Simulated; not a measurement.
# EuGeS3NLi2, PBE: a self-consistent calculation at fixed positions

Program: an electronic-structure code (development build), plane waves with its own PAW datasets. The cell is a crystal's, with a point defect. It was generated, and needn't be a real material.

## Input

Lengths are in Å, energies in eV and positions fractional. Keys for the starting density, mixing and convergence are left out.

```yaml
crystal:
  lattice:
    - [-3.122534, 3.239975, 3.73043]
    - [3.447633, -3.271017, 4.033293]
    - [3.071962, 3.220444, -3.756828]
  atoms:
    - { symbol: Eu, position: [0.015987, 0.015, 0.028416] }
    - { symbol: Ge, position: [0.487583, 0.500458, 0.975798] }
    - { symbol: S, position: [0.456492, 0.450347, 0.605147] }
    - { symbol: S, position: [0.537719, 0.136944, 0.000435] }
    - { symbol: "N", position: [0.860583, 0.864103, 0.41829] }
    - { symbol: S, position: [0.142014, 0.515999, 0.968851] }
    - { symbol: Li, position: [0.767841, 0.256258, 0.510001] }
    - { symbol: Li, position: [0.249948, 0.757651, 0.494153] }
kpoints:
  mp_grid: { grid: [4, 4, 4], shift: [0.5, 0.5, 0.5] }
magnetization:
  spin_polarized: false
scf:
  occupations: { method: fermi_dirac }
  lower_state_search: "off"
hamiltonian:
  pseudopotentials: { kind: paw }
  xc: pbe
total_charge: 2
basis:
  ecutwfc: 420
```

## Result

- Free energy: -16569.1162 eV per cell, -2071.1395 eV per atom (its zero depends on the PAW datasets)
- Energy extrapolated to zero smearing: -16568.6141 eV per cell
- Valence electrons: 58
- k-points at the start of the run: 32
- Spin: not polarised

Electrons near each atom are the smooth valence density's integral over a sphere (radii in Å: Eu 1.40, Ge 1.40, S 1.32, N 1.02, Li 1.40). The spheres may overlap, only waves up to 11 Å⁻¹ are summed, and the values aren't ionic charges.

| Atom | Electrons |
|---|---|
| Eu 1 | 14.34 |
| Ge 2 | 13.47 |
| S 3 | 5.47 |
| S 4 | 5.14 |
| N 5 | 4.23 |
| S 6 | 5.41 |
| Li 7 | 2.76 |
| Li 8 | 2.56 |

Long-wave Fourier components of the smooth valence density, as its integral over the cell times exp(-iG·r), in electrons:

| h k l | d, Å | Re | Im |
|---|---|---|---|
| 0 1 0 | 5.199 | -1.70 | -2.38 |
| 0 1 -1 | 4.978 | -1.79 | 3.08 |
| 1 0 0 | 4.943 | -1.54 | -2.54 |
| 1 0 -1 | 4.785 | -2.50 | 0.96 |
| 1 -1 0 | 4.617 | 21.6 | 1.41 |
| 0 0 1 | 4.548 | 20.5 | 0.94 |
| 1 1 -1 | 3.871 | 12.4 | -1.14 |
| 1 -1 -1 | 3.251 | 14.2 | 1.71 |
| 1 -1 1 | 3.230 | 13.3 | 0.48 |
| 0 2 -1 | 3.066 | 23.2 | -11.4 |
| 1 1 0 | 3.030 | 21.8 | 7.84 |
| 2 0 -1 | 2.876 | 21.3 | -9.13 |
| 1 1 -2 | 2.873 | 21.8 | 7.94 |
| 1 -2 0 | 2.808 | 1.08 | -5.29 |

This state isn't known to be the ground state.
